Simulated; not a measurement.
# B2La2Al3, PBE: a self-consistent calculation at fixed positions

Program: an electronic-structure code (development build), plane waves with its own PAW datasets. The cell is a known structure type with other elements put in, then strained and with its atoms displaced. It was generated, and needn't be a real material.

## Input

Lengths are in Å, energies in eV and positions fractional. Keys for the starting density, mixing and convergence are left out.

```yaml
crystal:
  lattice:
    - [-0.004306, 3.959052, -0.001168]
    - [4.985243, -1.984948, 0.019468]
    - [1.213898, 0.000526, -6.376249]
  atoms:
    - { symbol: B, position: [0.076359, 0.169935, 0.368711] }
    - { symbol: B, position: [0.912326, 0.832904, 0.640513] }
    - { symbol: La, position: [0.640592, 0.242394, 0.671771] }
    - { symbol: La, position: [0.358594, 0.779092, 0.323026] }
    - { symbol: Al, position: [0.982986, 0.991546, 0.991419] }
    - { symbol: Al, position: [0.308451, 0.609266, 0.861163] }
    - { symbol: Al, position: [0.681619, 0.387963, 0.122084] }
kpoints:
  mp_grid: { grid: [5, 4, 3], shift: [0.0, 0.5, 0.0] }
magnetization:
  spin_polarized: false
scf:
  occupations: { method: methfessel_paxton, width: 0.2352 }
  lower_state_search: "off"
hamiltonian:
  pseudopotentials: { kind: paw }
  xc: pbe
basis:
  ecutwfc: 420
```

## Result

- Free energy: -14424.4019 eV per cell, -2060.6288 eV per atom (its zero depends on the PAW datasets)
- Energy extrapolated to zero smearing: -14424.4046 eV per cell
- Valence electrons: 37
- k-points at the start of the run: 30
- Spin: not polarised

Electrons near each atom are the smooth valence density's integral over a sphere (radii in Å: B 1.15, La 1.40, Al 1.40). The spheres may overlap, only waves up to 11 Å⁻¹ are summed, and the values aren't ionic charges.

| Atom | Electrons |
|---|---|
| B 1 | 2.47 |
| B 2 | 2.50 |
| La 3 | 8.41 |
| La 4 | 8.39 |
| Al 5 | 2.15 |
| Al 6 | 2.14 |
| Al 7 | 2.10 |

Long-wave Fourier components of the smooth valence density, as its integral over the cell times exp(-iG·r), in electrons:

| h k l | d, Å | Re | Im |
|---|---|---|---|
| 0 0 1 | 6.381 | -6.14 | 0.24 |
| 0 1 0 | 4.899 | 3.07 | -0.08 |
| 0 1 1 | 4.283 | 5.35 | -0.43 |
| 1 -1 0 | 3.674 | -5.63 | -0.46 |
| 1 0 0 | 3.668 | -3.50 | 0.18 |
| 0 1 -1 | 3.582 | -7.85 | 0.88 |
| 1 -1 -1 | 3.282 | -2.47 | -0.29 |
| 1 0 1 | 3.279 | -5.44 | 0.08 |
| 0 0 2 | 3.190 | -5.06 | -0.09 |
| 1 -1 1 | 3.094 | 6.30 | 0.61 |
| 1 0 -1 | 3.089 | 7.16 | -0.09 |
| 0 1 2 | 2.930 | -4.61 | 0.11 |
| 1 -2 0 | 2.522 | 2.74 | 0.31 |
| 1 1 0 | 2.517 | 4.23 | -0.19 |

This state isn't known to be the ground state.
